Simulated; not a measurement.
# Sn2As2Na2, r2SCAN: a self-consistent calculation at fixed positions

Program: an electronic-structure code (development build), plane waves with its own PAW datasets. The cell is strained, with displaced atoms. It was generated, and needn't be a real material.

## Input

Lengths are in Å, energies in eV and positions fractional. Keys for the starting density, mixing and convergence are left out.

```yaml
crystal:
  lattice:
    - [2.032968, 3.366896, 0.106727]
    - [-1.970776, 3.330989, -0.001394]
    - [0.316849, 0.178217, 11.462013]
  atoms:
    - { symbol: Sn, position: [0.959363, 0.006978, 0.372441] }
    - { symbol: Sn, position: [0.031141, 0.043832, 0.854952] }
    - { symbol: As, position: [0.339233, 0.321983, 0.470572] }
    - { symbol: As, position: [0.648206, 0.752912, 0.970185] }
    - { symbol: Na, position: [0.679653, 0.675533, 0.632697] }
    - { symbol: Na, position: [0.362519, 0.358444, 0.146414] }
kpoints:
  mp_grid: { grid: [5, 5, 2], shift: [0.5, 0.0, 0.5] }
magnetization:
  spin_polarized: false
scf:
  occupations: { method: fermi_dirac }
  lower_state_search: "off"
hamiltonian:
  pseudopotentials: { kind: paw }
  xc: r2scan
basis:
  ecutwfc: 500
```

## Result

- Free energy: -24785.3462 eV per cell, -4130.8910 eV per atom (its zero depends on the PAW datasets)
- Energy extrapolated to zero smearing: -24785.3451 eV per cell
- Valence electrons: 76
- k-points at the start of the run: 25
- Spin: not polarised

Electrons near each atom are the smooth valence density's integral over a sphere (radii in Å: Sn 1.40, As 1.40, Na 1.40). The spheres may overlap, only waves up to 11 Å⁻¹ are summed, and the values aren't ionic charges.

| Atom | Electrons |
|---|---|
| Sn 1 | 12.43 |
| Sn 2 | 12.31 |
| As 3 | 14.38 |
| As 4 | 14.21 |
| Na 5 | 8.26 |
| Na 6 | 8.23 |

Long-wave Fourier components of the smooth valence density, as the integral over the cell of the density times exp(-iG·r), in electrons:

| h k l | d, Å | Re | Im |
|---|---|---|---|
| 0 0 1 | 11.445 | -1.66 | 0.53 |
| 0 0 2 | 5.723 | 18.5 | 17.0 |
| 0 0 3 | 3.815 | -2.62 | -0.93 |
| 1 0 0 | 3.459 | -2.14 | 0.95 |
| 0 1 0 | 3.408 | 5.72 | -0.97 |
| 1 0 1 | 3.370 | -11.2 | 9.67 |
| 1 1 0 | 3.347 | -3.33 | 2.03 |
| 0 1 -1 | 3.294 | 14.3 | 9.14 |
| 1 0 -1 | 3.255 | 7.00 | 5.59 |
| 1 1 1 | 3.240 | 14.6 | -13.7 |
| 0 1 1 | 3.239 | -7.50 | 13.8 |
| 1 1 -1 | 3.187 | -18.5 | -8.11 |
| 1 0 2 | 3.046 | -11.1 | 19.3 |
| 0 1 -2 | 2.968 | -7.90 | -18.8 |

This state isn't known to be the ground state.
